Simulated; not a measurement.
# Ca2In4P4, r2SCAN: a self-consistent calculation at fixed positions

Program: an electronic-structure code (development build), plane waves with its own PAW datasets. The cell is a slab in vacuum. It was generated, and needn't be a real material.

## Input

Lengths are in Å, energies in eV and positions fractional. Keys for the starting density, mixing and convergence are left out.

```yaml
crystal:
  lattice:
    - [3.972824, 0.0, 0.0]
    - [-0.259589, -18.214807, 0.0]
    - [0.0, 0.0, 12.354641]
  atoms:
    - { symbol: Ca, position: [0.222775, 0.496173, 0.142542] }
    - { symbol: Ca, position: [0.237046, 0.99966, 0.147381] }
    - { symbol: In, position: [0.739483, 0.667856, 0.051218] }
    - { symbol: In, position: [0.73812, 0.172184, 0.243381] }
    - { symbol: In, position: [0.722846, 0.840138, 0.032351] }
    - { symbol: In, position: [0.713724, 0.326625, 0.229068] }
    - { symbol: P, position: [0.752891, 0.597935, 0.241721] }
    - { symbol: P, position: [0.735937, 0.107412, 0.072288] }
    - { symbol: P, position: [0.735554, 0.899507, 0.24309] }
    - { symbol: P, position: [0.759748, 0.39737, 0.0533] }
kpoints:
  mp_grid: { grid: [5, 1, 1], shift: [0.5, 0.5, 0.0] }
magnetization:
  spin_polarized: false
scf:
  occupations: { method: gaussian, width: 0.0646 }
  lower_state_search: "off"
hamiltonian:
  pseudopotentials: { kind: paw }
  xc: r2scan
basis:
  ecutwfc: 500
```

## Result

- Free energy: -29121.9921 eV per cell, -2912.1992 eV per atom (its zero depends on the PAW datasets)
- Energy extrapolated to zero smearing: -29121.9739 eV per cell
- Valence electrons: 92
- k-points at the start of the run: 3
- Spin: not polarised

Electrons near each atom are the smooth valence density's integral over a sphere (radii in Å: Ca 1.40, In 1.40, P 1.39). The spheres may overlap, only waves up to 11 Å⁻¹ are summed, and the values aren't ionic charges.

| Atom | Electrons |
|---|---|
| Ca 1 | 8.39 |
| Ca 2 | 8.37 |
| In 3 | 11.28 |
| In 4 | 11.41 |
| In 5 | 11.25 |
| In 6 | 11.36 |
| P 7 | 4.09 |
| P 8 | 4.24 |
| P 9 | 4.05 |
| P 10 | 4.20 |

Long-wave Fourier components of the smooth valence density, as its integral over the cell times exp(-iG·r), in electrons:

| h k l | d, Å | Re | Im |
|---|---|---|---|
| 0 1 0 | 18.215 | 0.51 | -1.19 |
| 0 0 1 | 12.355 | 47.0 | -59.4 |
| 0 1 1 | 10.225 | -13.2 | 12.9 |
| 0 1 -1 | 10.225 | 12.6 | 13.0 |
| 0 2 0 | 9.107 | -1.80 | 0.94 |
| 0 2 1 | 7.331 | -0.21 | 0.76 |
| 0 2 -1 | 7.331 | 2.39 | 3.44 |
| 0 0 2 | 6.177 | -9.22 | -37.4 |
| 0 3 0 | 6.072 | -0.46 | 3.40 |
| 0 1 2 | 5.850 | 2.57 | 28.5 |
| 0 1 -2 | 5.850 | -2.97 | 25.4 |
| 0 3 1 | 5.449 | 7.09 | -6.00 |
| 0 3 -1 | 5.449 | -6.55 | -4.36 |
| 0 2 2 | 5.112 | -2.16 | -7.46 |

This state isn't known to be the ground state.
